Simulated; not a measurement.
# Na4O8Ga4, PBEsol: a self-consistent calculation at fixed positions

Program: an electronic-structure code (development build), plane waves with its own PAW datasets. The cell is a slab in vacuum. It was generated, and needn't be a real material.

## Input

Lengths are in Å, energies in eV and positions fractional. Keys for the starting density, mixing and convergence are left out.

```yaml
crystal:
  lattice:
    - [5.34213, 0.0, 0.0]
    - [-0.077278, 7.340062, 0.0]
    - [0.0, 0.0, 21.04218376]
  atoms:
    - { symbol: Na, position: [0.032384, 0.096719, 0.59604953] }
    - { symbol: Na, position: [0.521004, 0.854369, 0.54417962] }
    - { symbol: Na, position: [0.54201, 0.623904, 0.42773103] }
    - { symbol: Na, position: [0.016751, 0.358707, 0.44249768] }
    - { symbol: O, position: [0.082268, 0.824119, 0.5453551] }
    - { symbol: O, position: [0.582227, 0.126783, 0.58998863] }
    - { symbol: O, position: [0.571939, 0.304764, 0.46977611] }
    - { symbol: O, position: [0.069929, 0.657057, 0.40395047] }
    - { symbol: O, position: [0.163997, 0.10765, 0.42751738] }
    - { symbol: O, position: [0.647991, 0.929453, 0.43489514] }
    - { symbol: O, position: [0.676544, 0.574785, 0.57130237] }
    - { symbol: O, position: [0.185031, 0.418932, 0.56007965] }
    - { symbol: Ga, position: [0.995122, 0.856153, 0.45576876] }
    - { symbol: Ga, position: [0.489512, 0.132416, 0.4196305] }
    - { symbol: Ga, position: [0.545439, 0.354549, 0.55414663] }
    - { symbol: Ga, position: [0.017253, 0.616923, 0.57378519] }
kpoints:
  mp_grid: { grid: [4, 3, 1], shift: [0.5, 0.5, 0.0] }
magnetization:
  spin_polarized: false
scf:
  occupations: { method: cold, width: 0.0127 }
hamiltonian:
  pseudopotentials: { kind: paw }
  xc: pbesol
efield:
  axis: 3
  dipole_correction: true
  amplitude: -0.146
basis:
  ecutwfc: 420
```

## Result

- Free energy: -25365.4378 eV per cell, -1585.3399 eV per atom (its zero depends on the PAW datasets)
- Energy extrapolated to zero smearing: -25365.4378 eV per cell
- Valence electrons: 136
- k-points at the start of the run: 6
- Spin: not polarised

Electrons near each atom are the smooth valence density's integral over a sphere (radii in Å: Na 1.40, O 0.95, Ga 1.40). The spheres may overlap, only waves up to 11 Å⁻¹ are summed, and the values aren't ionic charges.

| Atom | Electrons |
|---|---|
| Na 1 | 8.25 |
| Na 2 | 8.46 |
| Na 3 | 8.26 |
| Na 4 | 8.51 |
| O 5 | 5.79 |
| O 6 | 5.57 |
| O 7 | 5.80 |
| O 8 | 5.52 |
| O 9 | 5.68 |
| O 10 | 5.70 |
| O 11 | 5.72 |
| O 12 | 5.68 |
| Ga 13 | 12.49 |
| Ga 14 | 13.71 |
| Ga 15 | 13.28 |
| Ga 16 | 13.69 |

Long-wave Fourier components of the smooth valence density, as its integral over the cell times exp(-iG·r), in electrons:

| h k l | d, Å | Re | Im |
|---|---|---|---|
| 0 0 1 | 21.042 | -123 | 0.89 |
| 0 0 2 | 10.521 | 87.5 | -1.33 |
| 0 1 0 | 7.340 | 1.12 | -0.62 |
| 0 0 3 | 7.014 | -39.7 | 1.10 |
| 0 1 1 | 6.931 | 0.63 | -5.54 |
| 0 1 -1 | 6.931 | -1.72 | 5.60 |
| 0 1 2 | 6.020 | -1.88 | 12.2 |
| 0 1 -2 | 6.020 | 0.25 | -9.27 |
| 1 0 0 | 5.342 | -0.21 | 1.85 |
| 0 0 4 | 5.261 | -8.06 | -0.29 |
| 1 0 1 | 5.178 | -1.17 | 0.66 |
| 1 0 -1 | 5.178 | 2.69 | -4.61 |
| 0 1 3 | 5.071 | 1.24 | -18.2 |
| 0 1 -3 | 5.071 | 2.97 | 11.7 |

This state isn't known to be the ground state.
